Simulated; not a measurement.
# F12Sb2MnBr8Mo2Au2, a composed functional: a self-consistent calculation at fixed positions

Program: an electronic-structure code (development build), plane waves with its own PAW datasets. The cell is a stack of two films. It was generated, and needn't be a real material.

## Input

Lengths are in Å, energies in eV and positions fractional. Keys for the starting density, mixing and convergence are left out.

```yaml
crystal:
  lattice:
    - [8.713263, -0.248079, -0.002467]
    - [-0.081863, -6.43164, 0.025736]
    - [-0.003401, -0.048953, 11.997404]
  atoms:
    - { symbol: F, position: [0.558178, 0.98107, 0.197011] }
    - { symbol: F, position: [0.505948, 0.624471, 0.015596] }
    - { symbol: F, position: [0.773604, 0.126734, 0.316566] }
    - { symbol: F, position: [0.087803, 0.001465, 0.263468] }
    - { symbol: Sb, position: [0.699937, 0.825431, 0.296661] }
    - { symbol: Sb, position: [0.171162, 0.332433, 0.290304] }
    - { symbol: F, position: [0.006827, 0.113994, 0.019231] }
    - { symbol: F, position: [0.049862, 0.45067, 0.214923] }
    - { symbol: Mn, position: [0.517299, 0.287485, 0.10873] }
    - { symbol: F, position: [0.590421, 0.559263, 0.243914] }
    - { symbol: F, position: [0.278732, 0.598212, 0.333027] }
    - { symbol: F, position: [0.793296, 0.835674, 0.160849] }
    - { symbol: F, position: [0.237827, 0.798829, 0.078365] }
    - { symbol: F, position: [0.735265, 0.312737, 0.047102] }
    - { symbol: F, position: [0.334337, 0.285421, 0.170746] }
    - { symbol: Br, position: [0.954866, 0.493569, 0.74116] }
    - { symbol: Br, position: [0.935632, 0.900702, 0.497013] }
    - { symbol: Br, position: [0.730517, 0.431012, 0.496061] }
    - { symbol: Br, position: [0.759074, 0.977705, 0.740955] }
    - { symbol: Br, position: [0.206096, 0.103145, 0.770274] }
    - { symbol: Br, position: [0.22917, 0.299671, 0.486322] }
    - { symbol: Br, position: [0.498465, 0.838276, 0.476613] }
    - { symbol: Br, position: [0.473722, 0.571927, 0.747402] }
    - { symbol: Mo, position: [0.057514, 0.215526, 0.613955] }
    - { symbol: Mo, position: [0.68091, 0.720322, 0.619774] }
    - { symbol: Au, position: [0.100134, 0.668846, 0.903488] }
    - { symbol: Au, position: [0.601044, 0.164322, 0.906966] }
kpoints:
  mp_grid: { grid: [2, 3, 2], shift: [0.0, 0.0, 0.5] }
magnetization:
  spin_polarized: false
scf:
  occupations: { method: fermi_dirac, width: 0.0239 }
  lower_state_search: "off"
hamiltonian:
  pseudopotentials: { kind: paw }
  xc: { exchange: rpw86, correlation: pbe }
basis:
  ecutwfc: 420
```

## Result

- Free energy: -85753.0100 eV per cell, -3176.0374 eV per atom (its zero depends on the PAW datasets)
- Energy extrapolated to zero smearing: -85752.9523 eV per cell
- Valence electrons: 251
- k-points at the start of the run: 6
- Spin: not polarised

Electrons near each atom are the smooth valence density's integral over a sphere (radii in Å: F 0.96, Sb 1.40, Mn 1.40, Br 1.40, Mo 1.40, Au 1.40). The spheres may overlap, only waves up to 11 Å⁻¹ are summed, and the values aren't ionic charges.

| Atom | Electrons |
|---|---|
| F 1 | 6.71 |
| F 2 | 6.48 |
| F 3 | 6.67 |
| F 4 | 6.55 |
| Sb 5 | 13.51 |
| Sb 6 | 14.50 |
| F 7 | 6.44 |
| F 8 | 6.98 |
| Mn 9 | 14.36 |
| F 10 | 6.65 |
| F 11 | 6.67 |
| F 12 | 6.75 |
| F 13 | 6.45 |
| F 14 | 6.56 |
| F 15 | 6.77 |
| Br 16 | 6.09 |
| Br 17 | 6.00 |
| Br 18 | 6.06 |
| Br 19 | 6.17 |
| Br 20 | 6.02 |
| Br 21 | 6.40 |
| Br 22 | 6.09 |
| Br 23 | 5.95 |
| Mo 24 | 12.67 |
| Mo 25 | 12.57 |
| Au 26 | 17.44 |
| Au 27 | 17.55 |

Long-wave Fourier components of the smooth valence density, as its integral over the cell times exp(-iG·r), in electrons:

| h k l | d, Å | Re | Im |
|---|---|---|---|
| 0 0 1 | 11.997 | 18.9 | -32.1 |
| 1 0 0 | 8.716 | -5.37 | 14.2 |
| 1 0 -1 | 7.053 | -13.3 | -19.3 |
| 1 0 1 | 7.049 | -21.5 | 8.84 |
| 0 1 0 | 6.431 | -0.85 | -12.0 |
| 0 0 2 | 5.999 | -20.3 | -8.94 |
| 0 1 1 | 5.687 | -8.21 | -11.4 |
| 0 1 -1 | 5.649 | 6.54 | -10.4 |
| 1 1 0 | 5.214 | -11.2 | 19.5 |
| 1 -1 0 | 5.136 | 18.5 | 25.2 |
| 1 0 -2 | 4.943 | -15.4 | -6.64 |
| 1 0 2 | 4.940 | 4.55 | 11.9 |
| 1 1 1 | 4.793 | 40.5 | 46.4 |
| 1 1 -1 | 4.771 | 18.4 | 29.0 |

This state isn't known to be the ground state.
